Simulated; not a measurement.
# Gd, a composed functional: a self-consistent calculation at fixed positions

Program: an electronic-structure code (development build), plane waves with its own PAW datasets. The cell is a known structure type with other elements put in, at an estimated volume. It was generated, and needn't be a real material.

## Input

Lengths are in Å, energies in eV and positions fractional. Keys for the starting density, mixing and convergence are left out.

```yaml
crystal:
  lattice:
    - [-2.376087, 2.376087, 2.376087]
    - [2.376087, -2.376087, 2.376087]
    - [2.376087, 2.376087, -2.376087]
  atoms:
    - { symbol: Gd, position: [0.0, 0.0, 0.0] }
kpoints:
  mp_grid: { grid: [5, 5, 5], shift: [0.5, 0.5, 0.5] }
magnetization:
  spin_polarized: false
scf:
  occupations: { method: fermi_dirac }
  lower_state_search: "off"
hamiltonian:
  pseudopotentials: { kind: paw }
  xc: { exchange: { rpbe: 0.56, pbe: 0.44 }, correlation: lyp }
basis:
  ecutwfc: 420
```

## Result

- Free energy: -9323.1102 eV per cell, -9323.1102 eV per atom (its zero depends on the PAW datasets)
- Energy extrapolated to zero smearing: -9322.6358 eV per cell
- Valence electrons: 18
- k-points at the start of the run: 10
- Spin: not polarised

Electrons near each atom are the smooth valence density's integral over a sphere (radii in Å: Gd 1.40). The spheres may overlap, only waves up to 11 Å⁻¹ are summed, and the values aren't ionic charges.

| Atom | Electrons |
|---|---|
| Gd 1 | 15.73 |

Long-wave Fourier components of the smooth valence density, as its integral over the cell times exp(-iG·r), in electrons:

| h k l | d, Å | Re | Im |
|---|---|---|---|
| 0 0 1 | 3.360 | 11.5 | 0.00 |
| 0 1 0 | 3.360 | 11.5 | 0.00 |
| 0 1 -1 | 3.360 | 11.5 | 0.00 |
| 1 0 0 | 3.360 | 11.5 | 0.00 |
| 1 0 -1 | 3.360 | 11.5 | 0.00 |
| 1 -1 0 | 3.360 | 11.5 | 0.00 |
| 1 1 -1 | 2.376 | 8.54 | 0.00 |
| 1 -1 1 | 2.376 | 8.54 | 0.00 |
| 1 -1 -1 | 2.376 | 8.54 | 0.00 |
| 0 1 -2 | 1.940 | 6.42 | 0.00 |
| 1 0 1 | 1.940 | 6.42 | 0.00 |
| 0 1 1 | 1.940 | 6.42 | 0.00 |
| 0 2 -1 | 1.940 | 6.42 | 0.00 |
| 1 0 -2 | 1.940 | 6.42 | 0.00 |

A later search on this cell and these settings reached a state 217 meV per atom lower, so the state above isn't the ground state.
